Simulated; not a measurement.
# Li6P2O8, PBE: a self-consistent calculation at fixed positions

Program: an electronic-structure code (development build), plane waves with its own PAW datasets. The cell is a slab in vacuum. It was generated, and needn't be a real material.

## Input

Lengths are in Å, energies in eV and positions fractional. Keys for the starting density, mixing and convergence are left out.

```yaml
crystal:
  lattice:
    - [7.14063, 0.0, 0.0]
    - [0.090782, 6.117197, 0.0]
    - [0.0, 0.0, 19.64379952]
  atoms:
    - { symbol: Li, position: [0.207143, 0.294035, 0.46101115] }
    - { symbol: Li, position: [0.594023, 0.252829, 0.43333753] }
    - { symbol: Li, position: [0.179369, 0.740901, 0.46819248] }
    - { symbol: Li, position: [0.622066, 0.722397, 0.43270651] }
    - { symbol: Li, position: [0.47792, 0.496459, 0.55286955] }
    - { symbol: Li, position: [0.872605, 0.997255, 0.52198205] }
    - { symbol: P, position: [0.468607, 0.9856, 0.54392353] }
    - { symbol: P, position: [0.852981, 0.492371, 0.52412685] }
    - { symbol: O, position: [0.358733, 0.251006, 0.5328203] }
    - { symbol: O, position: [0.922015, 0.27003, 0.56170543] }
    - { symbol: O, position: [0.356028, 0.819552, 0.54663723] }
    - { symbol: O, position: [0.920128, 0.713015, 0.56729349] }
    - { symbol: O, position: [0.031208, 0.994693, 0.43499208] }
    - { symbol: O, position: [0.682623, 0.532212, 0.48654992] }
    - { symbol: O, position: [0.020862, 0.471133, 0.4569228] }
    - { symbol: O, position: [0.654102, 0.991171, 0.49493779] }
kpoints:
  mp_grid: { grid: [3, 3, 1], shift: [0.5, 0.5, 0.0] }
magnetization:
  spin_polarized: false
scf:
  occupations: { method: fermi_dirac }
  lower_state_search: "off"
hamiltonian:
  pseudopotentials: { kind: paw }
  xc: pbe
efield:
  axis: 3
  dipole_correction: true
basis:
  ecutwfc: 420
```

## Result

- Free energy: -7280.5548 eV per cell, -455.0347 eV per atom (its zero depends on the PAW datasets)
- Energy extrapolated to zero smearing: -7280.4067 eV per cell
- Valence electrons: 76
- k-points at the start of the run: 5
- Spin: not polarised

Electrons near each atom are the smooth valence density's integral over a sphere (radii in Å: Li 1.40, P 1.39, O 0.95). The spheres may overlap, only waves up to 11 Å⁻¹ are summed, and the values aren't ionic charges.

| Atom | Electrons |
|---|---|
| Li 1 | 4.03 |
| Li 2 | 2.66 |
| Li 3 | 3.09 |
| Li 4 | 3.74 |
| Li 5 | 3.43 |
| Li 6 | 4.46 |
| P 7 | 8.21 |
| P 8 | 8.43 |
| O 9 | 5.66 |
| O 10 | 5.71 |
| O 11 | 6.11 |
| O 12 | 5.67 |
| O 13 | 5.39 |
| O 14 | 6.07 |
| O 15 | 5.68 |
| O 16 | 5.80 |

Long-wave Fourier components of the smooth valence density, as the integral over the cell of the density times exp(-iG·r), in electrons:

| h k l | d, Å | Re | Im |
|---|---|---|---|
| 0 0 1 | 19.644 | -71.9 | 2.88 |
| 0 0 2 | 9.822 | 60.8 | -5.23 |
| 1 0 0 | 7.140 | 5.37 | 6.88 |
| 1 0 1 | 6.710 | -4.70 | -8.07 |
| 1 0 -1 | 6.710 | -4.16 | -5.09 |
| 0 0 3 | 6.548 | -44.8 | 6.64 |
| 0 1 0 | 6.117 | -0.44 | 0.05 |
| 0 1 1 | 5.841 | -0.07 | -0.23 |
| 0 1 -1 | 5.841 | 1.25 | 0.42 |
| 1 0 2 | 5.775 | 2.17 | 8.74 |
| 1 0 -2 | 5.775 | 1.57 | 2.88 |
| 0 1 2 | 5.192 | 0.14 | -0.14 |
| 0 1 -2 | 5.192 | -2.07 | -0.78 |
| 0 0 4 | 4.911 | 27.2 | -6.90 |

This state isn't known to be the ground state.
